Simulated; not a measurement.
# Pt3Al2, a composed functional: a self-consistent calculation at fixed positions

Program: an electronic-structure code (development build), plane waves with its own PAW datasets. The cell is a crystal's, with a point defect. It was generated, and needn't be a real material.

## Input

Lengths are in Å, energies in eV and positions fractional. Keys for the starting density, mixing and convergence are left out.

```yaml
crystal:
  lattice:
    - [5.506001, -0.085701, -0.039025]
    - [-2.82722, 4.98022, 0.142495]
    - [-0.027613, 0.100482, 4.020122]
  atoms:
    - { symbol: Pt, position: [0.486409, 0.012462, 0.527294] }
    - { symbol: Pt, position: [0.461384, 0.494404, 0.500659] }
    - { symbol: Pt, position: [0.016896, 0.500448, 0.516839] }
    - { symbol: Al, position: [0.315343, 0.667249, 0.018267] }
    - { symbol: Al, position: [0.657317, 0.350386, 0.95237] }
kpoints:
  mp_grid: { grid: [3, 2, 3], shift: [0, 0, 0] }
magnetization:
  spin_polarized: false
scf:
  occupations: { method: methfessel_paxton, width: 0.0199 }
hamiltonian:
  pseudopotentials: { kind: paw }
  xc:
    exchange: pbe
    correlation: pbe
    exx: [{ coeff: 0.28, omega: 0.563 }, { coeff: 0.042 }]
basis:
  ecutwfc: 420
```

## Result

The hybrid ran on the mesh above. Its free energy and density were then corrected to a 4×4×5 mesh, by adding the change that a PBE run showed between the two meshes.

- Free energy: -38652.6943 eV per cell, -7730.5389 eV per atom (its zero depends on the PAW datasets)
- Valence electrons: 60
- k-points at the start of the run: 10
- Spin: not polarised

Electrons near each atom are the smooth valence density's integral over a sphere (radii in Å: Pt 1.40, Al 1.40). The spheres may overlap, only waves up to 11 Å⁻¹ are summed, and the values aren't ionic charges.

| Atom | Electrons |
|---|---|
| Pt 1 | 17.04 |
| Pt 2 | 17.19 |
| Pt 3 | 17.24 |
| Al 4 | 2.43 |
| Al 5 | 2.32 |

Long-wave Fourier components of the smooth valence density, as its integral over the cell times exp(-iG·r), in electrons:

| h k l | d, Å | Re | Im |
|---|---|---|---|
| 0 1 0 | 4.931 | -16.4 | -1.53 |
| 1 -1 0 | 4.869 | -16.1 | 1.95 |
| 1 0 0 | 4.746 | -15.5 | -6.40 |
| 0 0 1 | 4.016 | -38.0 | 4.07 |
| 0 1 1 | 3.192 | 11.4 | 1.91 |
| 1 -1 -1 | 3.154 | 10.2 | 1.44 |
| 1 0 1 | 3.085 | 10.3 | 3.83 |
| 1 0 -1 | 3.046 | 10.1 | 5.52 |
| 1 -1 1 | 3.045 | 10.7 | -4.71 |
| 0 1 -1 | 3.041 | 10.3 | 0.60 |
| 1 -2 0 | 2.860 | -9.21 | -5.20 |
| 1 1 0 | 2.786 | -9.74 | 3.90 |
| 2 -1 0 | 2.752 | -8.45 | 0.36 |
| 0 2 0 | 2.466 | 26.2 | -0.87 |

This state isn't known to be the ground state.
